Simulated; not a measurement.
# H2PrBrB4, PBE: a self-consistent calculation at fixed positions

Program: an electronic-structure code (development build), plane waves with its own PAW datasets. The cell is a known structure type with other elements put in, then strained and with its atoms displaced. It was generated, and needn't be a real material.

## Input

Lengths are in Å, energies in eV and positions fractional. Keys for the starting density, mixing and convergence are left out.

```yaml
crystal:
  lattice:
    - [3.378226, -0.006946, -0.029224]
    - [-0.006946, 3.37268, 0.041803]
    - [-0.068512, 0.098002, 7.993575]
  atoms:
    - { symbol: H, position: [0.491732, 0.49042, 0.727723] }
    - { symbol: H, position: [0.523115, 0.536018, 0.295455] }
    - { symbol: Pr, position: [0.946649, 0.974162, 0.998794] }
    - { symbol: Br, position: [0.986473, 0.95432, 0.475843] }
    - { symbol: B, position: [0.494125, 0.047495, 0.839164] }
    - { symbol: B, position: [0.087495, 0.5233, 0.832351] }
    - { symbol: B, position: [0.427881, 0.088776, 0.171332] }
    - { symbol: B, position: [0.988512, 0.501185, 0.155118] }
kpoints:
  mp_grid: { grid: [5, 5, 3], shift: [0.5, 0.5, 0.5] }
magnetization:
  spin_polarized: true
scf:
  occupations: { method: fermi_dirac }
hamiltonian:
  pseudopotentials: { kind: paw }
  xc: pbe
basis:
  ecutwfc: 420
```

## Result

- Free energy: -10358.5256 eV per cell, -1294.8157 eV per atom (its zero depends on the PAW datasets)
- Energy extrapolated to zero smearing: -10358.4293 eV per cell
- Valence electrons: 34
- k-points at the start of the run: 38
- Spin: collinear, with every site's spin moment under 0.01 μB

Electrons near each atom are the smooth valence density's integral over a sphere (radii in Å: H 0.66, Pr 1.40, Br 1.40, B 1.15). The spheres may overlap, only waves up to 11 Å⁻¹ are summed, and the values aren't ionic charges.

| Atom | Electrons |
|---|---|
| H 1 | 0.54 |
| H 2 | 0.47 |
| Pr 3 | 12.02 |
| Br 4 | 5.91 |
| B 5 | 2.98 |
| B 6 | 2.80 |
| B 7 | 2.72 |
| B 8 | 2.97 |

Long-wave Fourier components of the smooth valence density, as its integral over the cell times exp(-iG·r), in electrons:

| h k l | d, Å | Re | Im |
|---|---|---|---|
| 0 0 1 | 7.991 | 10.4 | -0.79 |
| 0 0 2 | 3.995 | 7.43 | 1.58 |
| 1 0 0 | 3.378 | 8.44 | 1.07 |
| 0 1 0 | 3.372 | 8.33 | 1.09 |
| 0 1 1 | 3.134 | 2.94 | -0.75 |
| 1 0 -1 | 3.131 | 2.63 | 1.71 |
| 1 0 1 | 3.092 | 3.31 | 0.35 |
| 0 1 -1 | 3.080 | 3.24 | -0.05 |
| 0 0 3 | 2.664 | -1.12 | -1.10 |
| 0 1 2 | 2.609 | 6.58 | 2.34 |
| 1 0 -2 | 2.602 | 7.15 | 1.83 |
| 1 0 2 | 2.558 | 6.94 | 2.11 |
| 0 1 -2 | 2.546 | 7.35 | 0.63 |
| 1 -1 0 | 2.391 | 3.31 | -0.36 |

This state isn't known to be the ground state. An open f shell has many self-consistent states, and a run often ends in a higher one.
